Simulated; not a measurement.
# Zn2Fe4O8, a composed functional: a self-consistent calculation at fixed positions

Program: an electronic-structure code (development build), plane waves with its own PAW datasets. The cell is strained, with displaced atoms. It was generated, and needn't be a real material.

## Input

Lengths are in Å, energies in eV and positions fractional. Keys for the starting density, mixing and convergence are left out.

```yaml
crystal:
  lattice:
    - [0.095959, 4.209838, 4.106642]
    - [4.290001, -0.010943, 4.213544]
    - [4.194553, 4.221292, 0.084505]
  atoms:
    - { symbol: Zn, position: [0.119151, 0.111142, 0.16302] }
    - { symbol: Zn, position: [0.889032, 0.864423, 0.879323] }
    - { symbol: Fe, position: [0.482228, 0.500646, 0.523762] }
    - { symbol: Fe, position: [0.00706, 0.48118, 0.501068] }
    - { symbol: Fe, position: [0.474967, 0.5132, 0.002572] }
    - { symbol: Fe, position: [0.502722, 0.999119, 0.485233] }
    - { symbol: O, position: [0.267234, 0.251419, 0.270729] }
    - { symbol: O, position: [0.27511, 0.746867, 0.750241] }
    - { symbol: O, position: [0.245705, 0.287658, 0.736016] }
    - { symbol: O, position: [0.749074, 0.277594, 0.737229] }
    - { symbol: O, position: [0.700859, 0.261993, 0.285083] }
    - { symbol: O, position: [0.733901, 0.731256, 0.768402] }
    - { symbol: O, position: [0.271264, 0.730081, 0.246179] }
    - { symbol: O, position: [0.741221, 0.726427, 0.286034] }
kpoints:
  mp_grid: { grid: [4, 4, 4], shift: [0.5, 0.5, 0.0] }
magnetization:
  spin_polarized: false
scf:
  occupations: { method: gaussian, width: 0.0266 }
  lower_state_search: "off"
hamiltonian:
  pseudopotentials: { kind: paw }
  xc:
    exchange: { pbe: { weight: 1.0, kappa: 1.128, mu: 0.2598 } }
    correlation: pbe
basis:
  ecutwfc: 420
```

## Result

- Free energy: -29244.1333 eV per cell, -2088.8667 eV per atom (its zero depends on the PAW datasets)
- Energy extrapolated to zero smearing: -29244.1269 eV per cell
- Valence electrons: 136
- k-points at the start of the run: 32
- Spin: not polarised

Electrons near each atom are the smooth valence density's integral over a sphere (radii in Å: Zn 1.40, Fe 1.40, O 0.95). The spheres may overlap, only waves up to 11 Å⁻¹ are summed, and the values aren't ionic charges.

| Atom | Electrons |
|---|---|
| Zn 1 | 11.82 |
| Zn 2 | 12.02 |
| Fe 3 | 16.35 |
| Fe 4 | 16.20 |
| Fe 5 | 16.33 |
| Fe 6 | 16.17 |
| O 7 | 5.74 |
| O 8 | 5.75 |
| O 9 | 5.66 |
| O 10 | 5.66 |
| O 11 | 5.67 |
| O 12 | 5.63 |
| O 13 | 5.67 |
| O 14 | 5.68 |

Long-wave Fourier components of the smooth valence density, as the integral over the cell of the density times exp(-iG·r), in electrons:

| h k l | d, Å | Re | Im |
|---|---|---|---|
| 0 1 0 | 4.906 | -17.8 | 0.90 |
| 1 1 1 | 4.889 | 15.4 | 4.37 |
| 0 0 1 | 4.756 | -17.7 | -0.77 |
| 1 0 0 | 4.739 | -16.4 | -4.48 |
| 1 0 1 | 4.221 | -0.70 | 0.23 |
| 0 1 1 | 4.191 | -1.82 | 0.82 |
| 1 1 0 | 4.114 | 1.39 | 0.72 |
| 1 2 1 | 3.006 | -16.7 | -0.10 |
| 1 1 2 | 2.974 | -16.5 | -2.36 |
| 1 -1 0 | 2.974 | 16.7 | 4.08 |
| 0 1 -1 | 2.954 | 16.5 | 11.0 |
| 2 1 1 | 2.938 | -16.9 | 0.32 |
| 1 0 -1 | 2.871 | 16.4 | -0.57 |
| 0 2 1 | 2.558 | -33.3 | -3.90 |

This state isn't known to be the ground state. Spin polarisation was switched off, and a magnetic state may lie much lower.
